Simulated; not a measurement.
# Sb4P4Pr2, PBE: a self-consistent calculation at fixed positions

Program: an electronic-structure code (development build), plane waves with its own PAW datasets. The cell is a known structure type with other elements put in, at an estimated volume. It was generated, and needn't be a real material.

## Input

Lengths are in Å, energies in eV and positions fractional. Keys for the starting density, mixing and convergence are left out.

```yaml
crystal:
  lattice:
    - [4.35366614, 4.35366614, 0.0]
    - [-4.35366614, 4.35366614, 0.0]
    - [2.17683307, 2.17683307, -5.22891581]
  atoms:
    - { symbol: Sb, position: [0.0, 0.75, 0.5], spin: 0.0 }
    - { symbol: Sb, position: [0.5, 0.25, 0.5], spin: 0.0 }
    - { symbol: Sb, position: [0.0, 0.25, 0.5], spin: 0.0 }
    - { symbol: Sb, position: [0.5, 0.75, 0.5], spin: 0.0 }
    - { symbol: P, position: [0.375, 0.0, 0.25], spin: 0.0 }
    - { symbol: P, position: [0.875, 0.5, 0.25], spin: 0.0 }
    - { symbol: P, position: [0.125, 0.5, 0.75], spin: 0.0 }
    - { symbol: P, position: [0.625, 0.0, 0.75], spin: 0.0 }
    - { symbol: Pr, position: [0.0, 0.0, 0.0], spin: 2.0 }
    - { symbol: Pr, position: [0.5, 0.5, 0.0], spin: 2.0 }
kpoints:
  mp_grid: { grid: [4, 3, 4], shift: [0.0, 0.0, 0.5] }
magnetization:
  spin_polarized: true
scf:
  occupations: { method: fermi_dirac }
hamiltonian:
  pseudopotentials: { kind: paw }
  xc: pbe
total_charge: 1
basis:
  ecutwfc: 420
```

## Result

- Free energy: -42839.9312 eV per cell, -4283.9931 eV per atom (its zero depends on the PAW datasets)
- Energy extrapolated to zero smearing: -42839.6983 eV per cell
- Valence electrons: 105
- k-points at the start of the run: 24 (the crystal's symmetry wasn't imposed)
- Spin: collinear
- Total spin moment of the cell: about 4.7 μB

Electrons near each atom are the smooth valence density's integral over a sphere (radii in Å: Sb 1.40, P 1.39, Pr 1.40). The spheres may overlap, only waves up to 11 Å⁻¹ are summed, and the values aren't ionic charges. The spin moments are the program's own, from other spheres that don't overlap.

| Atom | Electrons | Spin moment, μB |
|---|---|---|
| Sb 1 | 13.39 | -0.01 |
| Sb 2 | 13.39 | -0.01 |
| Sb 3 | 13.39 | -0.01 |
| Sb 4 | 13.39 | -0.01 |
| P 5 | 4.73 | 0.00 |
| P 6 | 4.73 | 0.00 |
| P 7 | 4.73 | 0.00 |
| P 8 | 4.73 | 0.00 |
| Pr 9 | 10.42 | 2.20 |
| Pr 10 | 10.42 | 2.20 |

Long-wave Fourier components of the smooth valence density, as its integral over the cell times exp(-iG·r), in electrons:

| h k l | d, Å | Re | Im |
|---|---|---|---|
| 0 0 1 | 5.229 | -30.0 | 0.00 |
| 1 1 0 | 4.019 | 7.67 | 0.00 |
| 1 1 1 | 4.019 | 7.67 | 0.00 |
| 1 -1 0 | 4.019 | 7.67 | 0.00 |
| 1 -1 1 | 4.019 | 7.67 | 0.00 |
| 0 2 0 | 3.079 | -17.0 | 0.00 |
| 2 0 1 | 3.079 | -17.1 | 0.00 |
| 1 1 2 | 2.721 | 13.6 | 0.00 |
| 1 1 -1 | 2.721 | 13.6 | 0.00 |
| 1 -1 2 | 2.721 | 13.6 | 0.00 |
| 1 -1 -1 | 2.721 | 13.6 | 0.00 |
| 0 2 1 | 2.653 | 41.0 | 0.00 |
| 0 2 -1 | 2.653 | 41.0 | 0.00 |
| 2 0 0 | 2.653 | 41.0 | 0.00 |

This state isn't known to be the ground state. An open f shell has many self-consistent states, and a run often ends in a higher one.
